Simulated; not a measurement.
# SnRb2I6, a composed functional: a self-consistent calculation at fixed positions

Program: an electronic-structure code (development build), plane waves with its own PAW datasets. The cell is strained, with displaced atoms. It was generated, and needn't be a real material.

## Input

Lengths are in Å, energies in eV and positions fractional. Keys for the starting density, mixing and convergence are left out.

```yaml
crystal:
  lattice:
    - [0.061757, 5.743159, 5.869714]
    - [5.70333, 0.048804, 5.882667]
    - [5.736087, 5.78887, 0.016047]
  atoms:
    - { symbol: Sn, position: [0.95503, 0.973015, 0.997848] }
    - { symbol: Rb, position: [0.288188, 0.243357, 0.221937] }
    - { symbol: Rb, position: [0.72689, 0.774872, 0.772036] }
    - { symbol: I, position: [0.773474, 0.195784, 0.250019] }
    - { symbol: I, position: [0.234132, 0.727139, 0.257449] }
    - { symbol: I, position: [0.272934, 0.735846, 0.75911] }
    - { symbol: I, position: [0.757605, 0.223247, 0.780099] }
    - { symbol: I, position: [0.240547, 0.253483, 0.739198] }
    - { symbol: I, position: [0.784877, 0.759986, 0.217375] }
kpoints:
  mp_grid: { grid: [3, 3, 3], shift: [0.0, 0.5, 0.0] }
magnetization:
  spin_polarized: false
scf:
  occupations: { method: cold, width: 0.0696 }
  lower_state_search: "off"
hamiltonian:
  pseudopotentials: { kind: paw }
  xc: { exchange: rpw86, correlation: pbe }
basis:
  ecutwfc: 420
```

## Result

- Free energy: -58078.6964 eV per cell, -6453.1885 eV per atom (its zero depends on the PAW datasets)
- Energy extrapolated to zero smearing: -58078.6964 eV per cell
- Valence electrons: 134
- k-points at the start of the run: 14
- Spin: not polarised

Electrons near each atom are the smooth valence density's integral over a sphere (radii in Å: Sn 1.40, Rb 1.40, I 1.40). The spheres may overlap, only waves up to 11 Å⁻¹ are summed, and the values aren't ionic charges.

| Atom | Electrons |
|---|---|
| Sn 1 | 12.73 |
| Rb 2 | 7.42 |
| Rb 3 | 7.42 |
| I 4 | 15.12 |
| I 5 | 15.09 |
| I 6 | 15.11 |
| I 7 | 15.26 |
| I 8 | 15.07 |
| I 9 | 15.38 |

Long-wave Fourier components of the smooth valence density, as the integral over the cell of the density times exp(-iG·r), in electrons:

| h k l | d, Å | Re | Im |
|---|---|---|---|
| 1 1 1 | 6.706 | 21.3 | 5.58 |
| 0 0 1 | 6.681 | 19.5 | 0.21 |
| 0 1 0 | 6.629 | 18.0 | 2.74 |
| 1 0 0 | 6.609 | 15.2 | 2.84 |
| 1 1 0 | 5.868 | 25.6 | 17.4 |
| 1 0 1 | 5.741 | 26.2 | 3.07 |
| 0 1 1 | 5.688 | 27.6 | 1.14 |
| 2 1 1 | 4.105 | -5.97 | 2.11 |
| 0 1 -1 | 4.103 | -3.60 | 4.37 |
| 1 2 1 | 4.095 | -5.10 | 4.38 |
| 1 1 2 | 4.074 | -4.75 | 8.68 |
| 1 0 -1 | 4.074 | -4.11 | 13.8 |
| 1 -1 0 | 4.008 | -2.69 | 12.3 |
| 2 2 1 | 3.532 | 10.1 | 9.73 |

This state isn't known to be the ground state.
